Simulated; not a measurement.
# CaSb2O6, a composed functional: a self-consistent calculation at fixed positions

Program: an electronic-structure code (development build), plane waves with its own PAW datasets. The cell matches entry 2009656 of the Crystallography Open Database, at 0.991 times its volume per atom.

## Input

Lengths are in Å, energies in eV and positions fractional. Keys for the starting density, mixing and convergence are left out.

```yaml
crystal:
  lattice:
    - [5.22519, 0.0, 0.0]
    - [-2.612595, 4.525151, 0.0]
    - [0.0, 0.0, 5.007428]
  atoms:
    - { symbol: Ca, position: [0.0, 0.0, 0.0] }
    - { symbol: Sb, position: [0.33333, 0.66667, 0.5] }
    - { symbol: Sb, position: [0.66667, 0.33333, 0.5] }
    - { symbol: O, position: [0.373, 0.0, 0.2899] }
    - { symbol: O, position: [0.0, 0.373, 0.2899] }
    - { symbol: O, position: [0.627, 0.627, 0.2899] }
    - { symbol: O, position: [0.0, 0.627, 0.7101] }
    - { symbol: O, position: [0.627, 0.0, 0.7101] }
    - { symbol: O, position: [0.373, 0.373, 0.7101] }
kpoints:
  mp_grid: { grid: [4, 4, 4], shift: [0.0, 0.0, 0.5] }
magnetization:
  spin_polarized: false
scf:
  occupations: { method: fermi_dirac }
  lower_state_search: "off"
hamiltonian:
  pseudopotentials: { kind: paw }
  xc:
    exchange: { pbe: { weight: 1.0, kappa: 0.818, mu: 0.1676 } }
    correlation: lyp
basis:
  ecutwfc: 420
```

## Result

- Free energy: -18059.7197 eV per cell, -2006.6355 eV per atom (its zero depends on the PAW datasets)
- Energy extrapolated to zero smearing: -18059.7197 eV per cell
- Valence electrons: 76
- k-points at the start of the run: 10
- Spin: not polarised

Electrons near each atom are the smooth valence density's integral over a sphere (radii in Å: Ca 1.40, Sb 1.40, O 0.95). The spheres may overlap, only waves up to 11 Å⁻¹ are summed, and the values aren't ionic charges.

| Atom | Electrons |
|---|---|
| Ca 1 | 8.42 |
| Sb 2 | 14.25 |
| Sb 3 | 14.25 |
| O 4 | 5.82 |
| O 5 | 5.82 |
| O 6 | 5.82 |
| O 7 | 5.82 |
| O 8 | 5.82 |
| O 9 | 5.82 |

Long-wave Fourier components of the smooth valence density, as its integral over the cell times exp(-iG·r), in electrons:

| h k l | d, Å | Re | Im |
|---|---|---|---|
| 0 0 1 | 5.007 | -23.9 | 0.00 |
| 0 1 0 | 4.525 | -8.13 | 0.00 |
| 1 0 0 | 4.525 | -8.13 | 0.00 |
| 1 -1 0 | 4.525 | -8.13 | 0.00 |
| 0 1 1 | 3.357 | 16.4 | 0.00 |
| 0 1 -1 | 3.357 | 16.4 | 0.00 |
| 1 0 1 | 3.357 | 16.4 | 0.00 |
| 1 0 -1 | 3.357 | 16.4 | 0.00 |
| 1 -1 1 | 3.357 | 16.4 | 0.00 |
| 1 -1 -1 | 3.357 | 16.4 | 0.00 |
| 1 1 0 | 2.613 | 8.84 | 0.00 |
| 1 -2 0 | 2.613 | 8.84 | 0.00 |
| 2 -1 0 | 2.613 | 8.84 | 0.00 |
| 0 0 2 | 2.504 | -0.73 | 0.00 |

This state isn't known to be the ground state.
